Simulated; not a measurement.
# Pt4Gd4, PBE: a self-consistent calculation at fixed positions

Program: an electronic-structure code (development build), plane waves with its own PAW datasets. The cell is a slab in vacuum. It was generated, and needn't be a real material.

## Input

Lengths are in Å, energies in eV and positions fractional. Keys for the starting density, mixing and convergence are left out.

```yaml
crystal:
  lattice:
    - [7.168846, 0.0, 0.0]
    - [-0.282816, 4.325275, 0.0]
    - [0.0, 0.0, 16.865547]
  atoms:
    - { symbol: Pt, position: [0.011408, 0.291642, 0.052067] }
    - { symbol: Pt, position: [0.461561, 0.775245, 0.221027] }
    - { symbol: Pt, position: [0.546366, 0.269946, 0.112428] }
    - { symbol: Pt, position: [0.969167, 0.795518, 0.285807] }
    - { symbol: Gd, position: [0.178473, 0.275602, 0.221802], spin: 7.0 }
    - { symbol: Gd, position: [0.328323, 0.767389, 0.033893], spin: -7.0 }
    - { symbol: Gd, position: [0.6877, 0.256509, 0.282496], spin: 7.0 }
    - { symbol: Gd, position: [0.815297, 0.783898, 0.110646], spin: -7.0 }
kpoints:
  mp_grid: { grid: [3, 4, 1], shift: [0.5, 0.0, 0.0] }
magnetization:
  spin_polarized: true
scf:
  occupations: { method: fermi_dirac }
hamiltonian:
  pseudopotentials: { kind: paw }
  xc: pbe
basis:
  ecutwfc: 420
```

## Result

- Free energy: -87425.9699 eV per cell, -10928.2462 eV per atom (its zero depends on the PAW datasets)
- Energy extrapolated to zero smearing: -87425.8227 eV per cell
- Valence electrons: 144
- k-points at the start of the run: 7
- Spin: collinear
- Total spin moment of the cell: about 0.0 μB

Electrons near each atom are the smooth valence density's integral over a sphere (radii in Å: Pt 1.40, Gd 1.40). The spheres may overlap, only waves up to 11 Å⁻¹ are summed, and the values aren't ionic charges. The spin moments are the program's own, from other spheres that don't overlap.

| Atom | Electrons | Spin moment, μB |
|---|---|---|
| Pt 1 | 16.94 | 0.00 |
| Pt 2 | 16.98 | 0.00 |
| Pt 3 | 16.99 | 0.00 |
| Pt 4 | 16.96 | 0.00 |
| Gd 5 | 15.74 | 6.89 |
| Gd 6 | 15.64 | -6.83 |
| Gd 7 | 15.73 | 6.85 |
| Gd 8 | 15.80 | -6.91 |

Long-wave Fourier components of the smooth valence density, as the integral over the cell of the density times exp(-iG·r), in electrons:

| h k l | d, Å | Re | Im |
|---|---|---|---|
| 0 0 1 | 16.866 | 59.7 | -101 |
| 0 0 2 | 8.433 | -27.6 | -47.9 |
| 1 0 0 | 7.154 | 0.68 | 3.76 |
| 1 0 1 | 6.586 | 5.45 | -5.00 |
| 1 0 -1 | 6.586 | -11.2 | -8.20 |
| 0 0 3 | 5.622 | 7.68 | 2.36 |
| 1 0 2 | 5.455 | 3.22 | 1.06 |
| 1 0 -2 | 5.455 | 5.18 | -18.7 |
| 1 0 3 | 4.420 | 24.1 | -2.62 |
| 1 0 -3 | 4.420 | 10.0 | -0.47 |
| 0 1 0 | 4.325 | 2.38 | -0.38 |
| 0 0 4 | 4.216 | 24.8 | -35.1 |
| 0 1 1 | 4.190 | -3.18 | -4.26 |
| 0 1 -1 | 4.190 | -0.82 | 2.18 |

This state isn't known to be the ground state.
